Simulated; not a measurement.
# Rb2FeF6Na, BLYP: a self-consistent calculation at fixed positions

Program: an electronic-structure code (development build), plane waves with its own PAW datasets. The cell is a known structure type with other elements put in, then strained and with its atoms displaced. It was generated, and needn't be a real material.

## Input

Lengths are in Å, energies in eV and positions fractional. Keys for the starting density, mixing and convergence are left out.

```yaml
crystal:
  lattice:
    - [-0.010075, 4.306516, 4.285536]
    - [4.310487, 0.003115, 4.272347]
    - [4.338862, 4.321702, -0.02526]
  atoms:
    - { symbol: Rb, position: [0.24839, 0.245888, 0.254624] }
    - { symbol: Rb, position: [0.743363, 0.753428, 0.750372] }
    - { symbol: Fe, position: [0.000496, 0.994996, 0.003789] }
    - { symbol: F, position: [0.772894, 0.222649, 0.224895] }
    - { symbol: F, position: [0.215905, 0.780821, 0.219537] }
    - { symbol: F, position: [0.223715, 0.777776, 0.776719] }
    - { symbol: F, position: [0.771587, 0.223978, 0.784249] }
    - { symbol: F, position: [0.218964, 0.22317, 0.776905] }
    - { symbol: F, position: [0.775296, 0.779321, 0.222141] }
    - { symbol: Na, position: [0.503851, 0.502567, 0.500317] }
kpoints:
  mp_grid: { grid: [4, 4, 4], shift: [0.5, 0.0, 0.5] }
magnetization:
  spin_polarized: true
  magnetic_field: -15.2
scf:
  occupations: { method: fermi_dirac }
hamiltonian:
  pseudopotentials: { kind: paw }
  xc: blyp
basis:
  ecutwfc: 420
```

## Result

- Free energy: -17411.9007 eV per cell, -1741.1901 eV per atom (its zero depends on the PAW datasets)
- Energy extrapolated to zero smearing: -17411.8997 eV per cell
- Valence electrons: 85
- k-points at the start of the run: 32
- Spin: collinear
- Total spin moment of the cell: about -5.0 μB

Electrons near each atom are the smooth valence density's integral over a sphere (radii in Å: Rb 1.40, Fe 1.40, F 0.96, Na 1.40). The spheres may overlap, only waves up to 11 Å⁻¹ are summed, and the values aren't ionic charges. The spin moments are the program's own, from other spheres that don't overlap.

| Atom | Electrons | Spin moment, μB |
|---|---|---|
| Rb 1 | 7.46 | 0.00 |
| Rb 2 | 7.46 | 0.00 |
| Fe 3 | 16.34 | -3.83 |
| F 4 | 6.71 | -0.11 |
| F 5 | 6.73 | -0.13 |
| F 6 | 6.72 | -0.12 |
| F 7 | 6.72 | -0.11 |
| F 8 | 6.72 | -0.12 |
| F 9 | 6.73 | -0.12 |
| Na 10 | 8.28 | -0.01 |

Long-wave Fourier components of the smooth valence density, as its integral over the cell times exp(-iG·r), in electrons:

| h k l | d, Å | Re | Im |
|---|---|---|---|
| 0 0 1 | 5.005 | 12.6 | -0.32 |
| 1 0 0 | 4.981 | 12.2 | 0.31 |
| 1 1 1 | 4.966 | 13.1 | 0.47 |
| 0 1 0 | 4.961 | 12.9 | 0.46 |
| 0 1 1 | 4.330 | 22.0 | -0.20 |
| 1 0 1 | 4.312 | 22.2 | -0.65 |
| 1 1 0 | 4.291 | 22.0 | 0.04 |
| 1 1 2 | 3.062 | 16.9 | -0.36 |
| 1 0 -1 | 3.062 | 16.5 | 0.69 |
| 1 -1 0 | 3.049 | 16.6 | -0.65 |
| 0 1 -1 | 3.046 | 16.7 | 0.87 |
| 2 1 1 | 3.038 | 16.7 | -0.80 |
| 1 2 1 | 3.034 | 16.6 | 0.02 |
| 0 1 2 | 2.618 | 3.16 | -0.07 |

This state isn't known to be the ground state.
